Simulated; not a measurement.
# IrO6Ba, a composed functional: a self-consistent calculation at fixed positions

Program: an electronic-structure code (development build), plane waves with its own PAW datasets. The cell is a known structure type with other elements put in, then strained and with its atoms displaced. It was generated, and needn't be a real material.

## Input

Lengths are in Å, energies in eV and positions fractional. Keys for the starting density, mixing and convergence are left out.

```yaml
crystal:
  lattice:
    - [3.536395, 2.188716, 2.483738]
    - [-3.464784, 2.117791, 2.437024]
    - [-0.025617, -4.196749, 2.36385]
  atoms:
    - { symbol: Ir, position: [0.012971, 0.007597, 0.950662] }
    - { symbol: O, position: [0.226776, 0.302767, 0.946236] }
    - { symbol: O, position: [0.964328, 0.270685, 0.334965] }
    - { symbol: O, position: [0.316775, 0.906212, 0.299076] }
    - { symbol: O, position: [0.751386, 0.66075, 0.052751] }
    - { symbol: O, position: [0.054109, 0.766419, 0.668138] }
    - { symbol: O, position: [0.643098, 0.05987, 0.722864] }
    - { symbol: Ba, position: [0.54838, 0.516927, 0.495809] }
kpoints:
  mp_grid: { grid: [4, 4, 4], shift: [0.5, 0.5, 0.5] }
magnetization:
  spin_polarized: false
scf:
  occupations: { method: fermi_dirac }
  lower_state_search: "off"
hamiltonian:
  pseudopotentials: { kind: paw }
  xc: { exchange: r2scan, correlation: pbe }
basis:
  ecutwfc: 500
```

## Result

- Free energy: -21309.4456 eV per cell, -2663.6807 eV per atom (its zero depends on the PAW datasets)
- Energy extrapolated to zero smearing: -21309.3357 eV per cell
- Valence electrons: 63
- k-points at the start of the run: 32
- Spin: not polarised

Electrons near each atom are the smooth valence density's integral over a sphere (radii in Å: Ir 1.40, O 0.95, Ba 1.40). The spheres may overlap, only waves up to 11 Å⁻¹ are summed, and the values aren't ionic charges.

| Atom | Electrons |
|---|---|
| Ir 1 | 17.05 |
| O 2 | 5.73 |
| O 3 | 5.44 |
| O 4 | 5.41 |
| O 5 | 5.45 |
| O 6 | 5.74 |
| O 7 | 5.50 |
| Ba 8 | 7.44 |

Long-wave Fourier components of the smooth valence density, as its integral over the cell times exp(-iG·r), in electrons:

| h k l | d, Å | Re | Im |
|---|---|---|---|
| 1 0 0 | 4.773 | 12.6 | -0.29 |
| 0 0 1 | 4.715 | 8.37 | 3.92 |
| 0 1 0 | 4.675 | 11.5 | 0.55 |
| 1 0 -1 | 3.653 | 14.4 | -3.70 |
| 0 1 -1 | 3.590 | 10.2 | -7.18 |
| 1 -1 0 | 3.500 | 12.4 | -1.91 |
| 1 1 0 | 3.200 | 7.04 | -4.97 |
| 1 0 1 | 3.119 | 8.20 | 1.28 |
| 0 1 1 | 3.102 | 6.75 | 3.31 |
| 1 1 -1 | 2.942 | 13.1 | -2.33 |
| 1 -1 -1 | 2.819 | 13.9 | -2.73 |
| 1 -1 1 | 2.802 | 16.8 | 3.20 |
| 1 1 1 | 2.427 | -15.7 | 0.93 |
| 2 0 0 | 2.386 | 4.56 | -4.95 |

This state isn't known to be the ground state.
